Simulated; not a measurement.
# Li2Fe2F6, r2SCAN: a self-consistent calculation at fixed positions

Program: an electronic-structure code (development build), plane waves with its own PAW datasets. The cell is a known structure type with other elements put in, at an estimated volume. It was generated, and needn't be a real material.

## Input

Lengths are in Å, energies in eV and positions fractional. Keys for the starting density, mixing and convergence are left out.

```yaml
crystal:
  lattice:
    - [2.979521, 0.0, 0.0]
    - [1.48976, -4.846965, 0.0]
    - [0.0, 0.0, -7.082645]
  atoms:
    - { symbol: Li, position: [0.7457, 0.5086, 0.75] }
    - { symbol: Li, position: [0.2543, 0.4914, 0.25] }
    - { symbol: Fe, position: [0.0, 0.0, 0.0] }
    - { symbol: Fe, position: [0.0, 0.0, 0.5] }
    - { symbol: F, position: [0.0842, 0.8316, 0.75] }
    - { symbol: F, position: [0.9158, 0.1684, 0.25] }
    - { symbol: F, position: [0.6278, 0.7444, 0.0563] }
    - { symbol: F, position: [0.3722, 0.2556, 0.5563] }
    - { symbol: F, position: [0.3722, 0.2556, 0.9437] }
    - { symbol: F, position: [0.6278, 0.7444, 0.4437] }
kpoints:
  mp_grid: { grid: [6, 4, 3], shift: [0.5, 0.5, 0.5] }
magnetization:
  spin_polarized: false
scf:
  occupations: { method: gaussian, width: 0.1118 }
  lower_state_search: "off"
hamiltonian:
  pseudopotentials: { kind: paw }
  xc: r2scan
basis:
  ecutwfc: 500
```

## Result

- Free energy: -14246.0554 eV per cell, -1424.6055 eV per atom (its zero depends on the PAW datasets)
- Energy extrapolated to zero smearing: -14246.0554 eV per cell
- Valence electrons: 80
- k-points at the start of the run: 24
- Spin: not polarised

Electrons near each atom are the smooth valence density's integral over a sphere (radii in Å: Li 1.40, Fe 1.40, F 0.96). The spheres may overlap, only waves up to 11 Å⁻¹ are summed, and the values aren't ionic charges.

| Atom | Electrons |
|---|---|
| Li 1 | 2.58 |
| Li 2 | 2.58 |
| Fe 3 | 16.19 |
| Fe 4 | 16.19 |
| F 5 | 6.78 |
| F 6 | 6.78 |
| F 7 | 6.76 |
| F 8 | 6.76 |
| F 9 | 6.76 |
| F 10 | 6.76 |

Long-wave Fourier components of the smooth valence density, as its integral over the cell times exp(-iG·r), in electrons:

| h k l | d, Å | Re | Im |
|---|---|---|---|
| 0 1 0 | 4.847 | 28.3 | 0.00 |
| 0 1 1 | 4.000 | -2.45 | 0.00 |
| 0 1 -1 | 4.000 | 2.45 | 0.00 |
| 0 0 2 | 3.541 | 26.8 | 0.00 |
| 0 1 2 | 2.859 | 19.8 | 0.00 |
| 0 1 -2 | 2.859 | 19.8 | 0.00 |
| 1 0 0 | 2.848 | 16.4 | 0.00 |
| 1 1 0 | 2.848 | 16.4 | 0.00 |
| 1 0 1 | 2.642 | 6.83 | 0.00 |
| 1 0 -1 | 2.642 | -6.83 | 0.00 |
| 1 1 1 | 2.642 | -6.83 | 0.00 |
| 1 1 -1 | 2.642 | 6.83 | 0.00 |
| 0 2 0 | 2.424 | -0.89 | 0.00 |
| 0 2 1 | 2.293 | -7.83 | 0.00 |

This state isn't known to be the ground state.
